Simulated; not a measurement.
# La4Mg2InGe4, LDA: a self-consistent calculation at fixed positions

Program: an electronic-structure code (development build), plane waves with its own PAW datasets. The cell is a known structure type with other elements put in, at an estimated volume, with no exact symmetry. It was generated, and needn't be a real material.

## Input

Lengths are in Å, energies in eV and positions fractional. Keys for the starting density, mixing and convergence are left out.

```yaml
crystal:
  lattice:
    - [0.03020643, 4.36037508, 0.04386407]
    - [7.66288924, -2.12468374, -0.18687668]
    - [2.25076301, -0.05479979, -6.73805957]
  atoms:
    - { symbol: La, position: [0.339947, 0.694753, 0.947707] }
    - { symbol: La, position: [0.652544, 0.30893, 0.057199] }
    - { symbol: La, position: [0.594384, 0.176687, 0.621144] }
    - { symbol: La, position: [0.409023, 0.833504, 0.371438] }
    - { symbol: Mg, position: [0.21325, 0.433874, 0.375682] }
    - { symbol: Mg, position: [0.781468, 0.560811, 0.628533] }
    - { symbol: In, position: [0.994423, 0.999425, 0.002404] }
    - { symbol: Ge, position: [0.066877, 0.129628, 0.338582] }
    - { symbol: Ge, position: [0.926949, 0.869626, 0.653797] }
    - { symbol: Ge, position: [0.219088, 0.425076, 0.714662] }
    - { symbol: Ge, position: [0.801353, 0.578763, 0.280637] }
kpoints:
  mp_grid: { grid: [4, 3, 3], shift: [0.0, 0.0, 0.5] }
magnetization:
  spin_polarized: false
scf:
  occupations: { method: fermi_dirac }
  lower_state_search: "off"
hamiltonian:
  pseudopotentials: { kind: paw }
  xc: lda
basis:
  ecutwfc: 420
```

## Result

- Free energy: -50433.0513 eV per cell, -4584.8228 eV per atom (its zero depends on the PAW datasets)
- Energy extrapolated to zero smearing: -50432.9527 eV per cell
- Valence electrons: 133
- k-points at the start of the run: 19
- Spin: not polarised

Electrons near each atom are the smooth valence density's integral over a sphere (radii in Å: La 1.40, Mg 1.40, In 1.40, Ge 1.40). The spheres may overlap, only waves up to 11 Å⁻¹ are summed, and the values aren't ionic charges.

| Atom | Electrons |
|---|---|
| La 1 | 8.40 |
| La 2 | 8.41 |
| La 3 | 8.44 |
| La 4 | 8.45 |
| Mg 5 | 9.70 |
| Mg 6 | 9.70 |
| In 7 | 11.60 |
| Ge 8 | 13.32 |
| Ge 9 | 13.28 |
| Ge 10 | 13.37 |
| Ge 11 | 13.37 |

Long-wave Fourier components of the smooth valence density, as its integral over the cell times exp(-iG·r), in electrons:

| h k l | d, Å | Re | Im |
|---|---|---|---|
| 0 1 0 | 7.229 | -8.42 | -0.12 |
| 0 0 1 | 6.687 | -16.7 | -0.96 |
| 0 1 1 | 6.026 | 3.01 | -0.47 |
| 0 1 -1 | 4.247 | 11.5 | 1.36 |
| 1 0 0 | 4.197 | 21.9 | 0.37 |
| 1 -1 0 | 4.151 | 20.3 | -0.11 |
| 0 2 1 | 3.753 | -22.8 | -0.62 |
| 1 -1 -1 | 3.727 | -1.84 | -1.14 |
| 1 0 1 | 3.686 | -3.71 | -1.62 |
| 0 2 0 | 3.615 | 16.5 | 0.70 |
| 0 1 2 | 3.521 | 18.6 | 0.63 |
| 1 0 -1 | 3.437 | -5.41 | 1.71 |
| 1 -1 1 | 3.355 | -6.79 | 0.89 |
| 0 0 2 | 3.344 | -11.9 | -1.43 |

This state isn't known to be the ground state.
